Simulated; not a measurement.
# Se4Cu2O8, r2SCAN: a self-consistent calculation at fixed positions

Program: an electronic-structure code (development build), plane waves with its own PAW datasets. The cell is a known structure type with other elements put in, then strained and with its atoms displaced. It was generated, and needn't be a real material.

## Input

Lengths are in Å, energies in eV and positions fractional. Keys for the starting density, mixing and convergence are left out.

```yaml
crystal:
  lattice:
    - [-5.024231, -0.045655, -0.022143]
    - [-0.046064, -4.950547, 0.004255]
    - [2.539332, 0.017644, 6.361118]
  atoms:
    - { symbol: Se, position: [0.347437, 0.997168, 0.74519] }
    - { symbol: Se, position: [0.837227, 0.49757, 0.698882] }
    - { symbol: Se, position: [0.625971, 0.022979, 0.254361] }
    - { symbol: Se, position: [0.111768, 0.51231, 0.248209] }
    - { symbol: Cu, position: [0.998672, 0.983474, 0.994359] }
    - { symbol: Cu, position: [0.516918, 0.535512, 0.995897] }
    - { symbol: O, position: [0.311098, 0.545129, 0.661323] }
    - { symbol: O, position: [0.822855, 0.98868, 0.630645] }
    - { symbol: O, position: [0.694619, 0.474103, 0.380112] }
    - { symbol: O, position: [0.132343, 0.041577, 0.36294] }
    - { symbol: O, position: [0.751495, 0.755621, 0.999799] }
    - { symbol: O, position: [0.752699, 0.240589, 0.970185] }
    - { symbol: O, position: [0.238002, 0.302704, 0.990526] }
    - { symbol: O, position: [0.257882, 0.735358, 0.022882] }
kpoints:
  mp_grid: { grid: [4, 4, 3], shift: [0.5, 0.5, 0.0] }
magnetization:
  spin_polarized: false
scf:
  occupations: { method: fermi_dirac }
  lower_state_search: "off"
hamiltonian:
  pseudopotentials: { kind: paw }
  xc: r2scan
basis:
  ecutwfc: 500
```

## Result

- Free energy: -39695.6595 eV per cell, -2835.4043 eV per atom (its zero depends on the PAW datasets)
- Energy extrapolated to zero smearing: -39695.5326 eV per cell
- Valence electrons: 150
- k-points at the start of the run: 24
- Spin: not polarised

Electrons near each atom are the smooth valence density's integral over a sphere (radii in Å: Se 1.40, Cu 1.40, O 0.95). The spheres may overlap, only waves up to 11 Å⁻¹ are summed, and the values aren't ionic charges.

| Atom | Electrons |
|---|---|
| Se 1 | 14.52 |
| Se 2 | 14.60 |
| Se 3 | 14.47 |
| Se 4 | 14.52 |
| Cu 5 | 20.66 |
| Cu 6 | 21.09 |
| O 7 | 5.44 |
| O 8 | 5.38 |
| O 9 | 5.46 |
| O 10 | 5.37 |
| O 11 | 5.94 |
| O 12 | 5.72 |
| O 13 | 5.63 |
| O 14 | 5.85 |

Long-wave Fourier components of the smooth valence density, as its integral over the cell times exp(-iG·r), in electrons:

| h k l | d, Å | Re | Im |
|---|---|---|---|
| 0 0 1 | 6.350 | 37.7 | 1.72 |
| 0 1 0 | 4.950 | -1.36 | 4.52 |
| 1 0 -1 | 4.685 | -3.35 | -0.27 |
| 1 0 0 | 4.657 | 2.57 | 4.10 |
| 0 1 1 | 3.907 | -0.74 | 6.18 |
| 0 1 -1 | 3.901 | 3.36 | 5.81 |
| 1 1 -1 | 3.431 | 1.97 | -1.82 |
| 1 1 0 | 3.422 | 11.6 | -3.70 |
| 1 -1 -1 | 3.375 | 7.24 | 0.89 |
| 1 -1 0 | 3.362 | 6.25 | -0.36 |
| 1 0 -2 | 3.251 | 0.04 | 7.01 |
| 1 0 1 | 3.223 | -1.83 | -5.34 |
| 0 0 2 | 3.175 | 2.48 | -3.74 |
| 1 1 -2 | 2.731 | 39.9 | -7.40 |

This state isn't known to be the ground state.
